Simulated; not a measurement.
# RbDyYb2F6, PBE: a self-consistent calculation at fixed positions

Program: an electronic-structure code (development build), plane waves with its own PAW datasets. The cell is a known structure type with other elements put in, then strained and with its atoms displaced. It was generated, and needn't be a real material.

## Input

Lengths are in Å, energies in eV and positions fractional. Keys for the starting density, mixing and convergence are left out.

```yaml
crystal:
  lattice:
    - [0.013715, 4.496562, 4.513138]
    - [4.536449, -0.015437, 4.54229]
    - [4.507359, 4.496624, 0.013653]
  atoms:
    - { symbol: Rb, position: [0.507475, 0.511995, 0.506689] }
    - { symbol: Dy, position: [0.009003, 0.003291, 0.986113] }
    - { symbol: Yb, position: [0.249457, 0.259472, 0.256729] }
    - { symbol: Yb, position: [0.737941, 0.752575, 0.760044] }
    - { symbol: F, position: [0.772104, 0.223507, 0.226278] }
    - { symbol: F, position: [0.235878, 0.765908, 0.214783] }
    - { symbol: F, position: [0.215797, 0.765171, 0.788297] }
    - { symbol: F, position: [0.758252, 0.228363, 0.779063] }
    - { symbol: F, position: [0.217059, 0.213448, 0.783474] }
    - { symbol: F, position: [0.778702, 0.783692, 0.216981] }
kpoints:
  mp_grid: { grid: [4, 4, 4], shift: [0.5, 0.5, 0.0] }
magnetization:
  spin_polarized: false
scf:
  occupations: { method: fermi_dirac }
  lower_state_search: "off"
hamiltonian:
  pseudopotentials: { kind: paw }
  xc: pbe
basis:
  ecutwfc: 420
```

## Result

- Free energy: -46316.9860 eV per cell, -4631.6986 eV per atom (its zero depends on the PAW datasets)
- Energy extrapolated to zero smearing: -46316.5513 eV per cell
- Valence electrons: 119
- k-points at the start of the run: 32
- Spin: not polarised

Electrons near each atom are the smooth valence density's integral over a sphere (radii in Å: Rb 1.40, Dy 1.40, Yb 1.40, F 0.96). The spheres may overlap, only waves up to 11 Å⁻¹ are summed, and the values aren't ionic charges.

| Atom | Electrons |
|---|---|
| Rb 1 | 7.65 |
| Dy 2 | 18.97 |
| Yb 3 | 21.91 |
| Yb 4 | 21.91 |
| F 5 | 6.72 |
| F 6 | 6.73 |
| F 7 | 6.77 |
| F 8 | 6.74 |
| F 9 | 6.79 |
| F 10 | 6.75 |

Long-wave Fourier components of the smooth valence density, as its integral over the cell times exp(-iG·r), in electrons:

| h k l | d, Å | Re | Im |
|---|---|---|---|
| 0 1 0 | 5.240 | 15.2 | 0.31 |
| 1 1 1 | 5.216 | 18.6 | 1.39 |
| 0 0 1 | 5.195 | 18.1 | 1.60 |
| 1 0 0 | 5.195 | 14.1 | -0.51 |
| 1 1 0 | 4.521 | -3.52 | -0.89 |
| 0 1 1 | 4.515 | -3.83 | 4.58 |
| 1 0 1 | 4.504 | -4.08 | 0.05 |
| 1 2 1 | 3.210 | 41.9 | -4.41 |
| 0 1 -1 | 3.196 | 42.1 | -0.24 |
| 1 -1 0 | 3.194 | 41.2 | 2.33 |
| 2 1 1 | 3.185 | 41.5 | -2.36 |
| 1 1 2 | 3.183 | 41.6 | -3.55 |
| 1 0 -1 | 3.179 | 41.8 | 0.18 |
| 1 2 0 | 2.735 | 7.10 | -0.56 |

This state isn't known to be the ground state.
